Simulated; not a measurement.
# B2Er, r2SCAN: a self-consistent calculation at fixed positions

Program: an electronic-structure code (development build), plane waves with its own PAW datasets. The cell matches entry 1510664 of the Crystallography Open Database, at 0.973 times its volume per atom.

## Input

Lengths are in Å, energies in eV and positions fractional. Keys for the starting density, mixing and convergence are left out.

```yaml
crystal:
  lattice:
    - [1.61569, 2.798455, 0.0]
    - [-1.61569, 2.798455, 0.0]
    - [0.0, 0.0, 3.744789]
  atoms:
    - { symbol: B, position: [0.3333, 0.3334, 0.5] }
    - { symbol: B, position: [0.6666, 0.6667, 0.5] }
    - { symbol: Er, position: [0.0, 0.0, 0.0] }
kpoints:
  mp_grid: { grid: [6, 6, 5], shift: [0.0, 0.0, 0.5] }
magnetization:
  spin_polarized: false
scf:
  occupations: { method: fermi_dirac }
  lower_state_search: standard
hamiltonian:
  pseudopotentials: { kind: paw }
  xc: r2scan
basis:
  ecutwfc: 500
```

## Result

- Free energy: -12411.3244 eV per cell, -4137.1081 eV per atom (its zero depends on the PAW datasets)
- Energy extrapolated to zero smearing: -12411.1675 eV per cell
- Valence electrons: 28
- k-points at the start of the run: 92 (the crystal's symmetry wasn't imposed)
- Spin: not polarised

Electrons near each atom are the smooth valence density's integral over a sphere (radii in Å: B 1.15, Er 1.40). The spheres may overlap, only waves up to 11 Å⁻¹ are summed, and the values aren't ionic charges.

| Atom | Electrons |
|---|---|
| B 1 | 3.07 |
| B 2 | 3.07 |
| Er 3 | 20.27 |

Long-wave Fourier components of the smooth valence density, as its integral over the cell times exp(-iG·r), in electrons:

| h k l | d, Å | Re | Im |
|---|---|---|---|
| 0 0 1 | 3.745 | 12.7 | 0.00 |
| 0 1 0 | 2.799 | 12.5 | 0.00 |
| 1 0 0 | 2.799 | 12.5 | 0.00 |
| 1 1 0 | 2.799 | 12.5 | 0.00 |
| 0 1 1 | 2.242 | 12.2 | 0.00 |
| 0 1 -1 | 2.242 | 12.3 | 0.00 |
| 1 0 1 | 2.242 | 12.2 | 0.00 |
| 1 0 -1 | 2.242 | 12.3 | 0.00 |
| 1 1 1 | 2.242 | 12.3 | 0.00 |
| 1 1 -1 | 2.242 | 12.2 | 0.00 |
| 0 0 2 | 1.872 | 9.97 | 0.00 |
| 1 -1 0 | 1.616 | 7.71 | 0.00 |
| 2 1 0 | 1.616 | 7.71 | 0.00 |
| 1 2 0 | 1.616 | 7.71 | 0.00 |

This state isn't known to be the ground state.
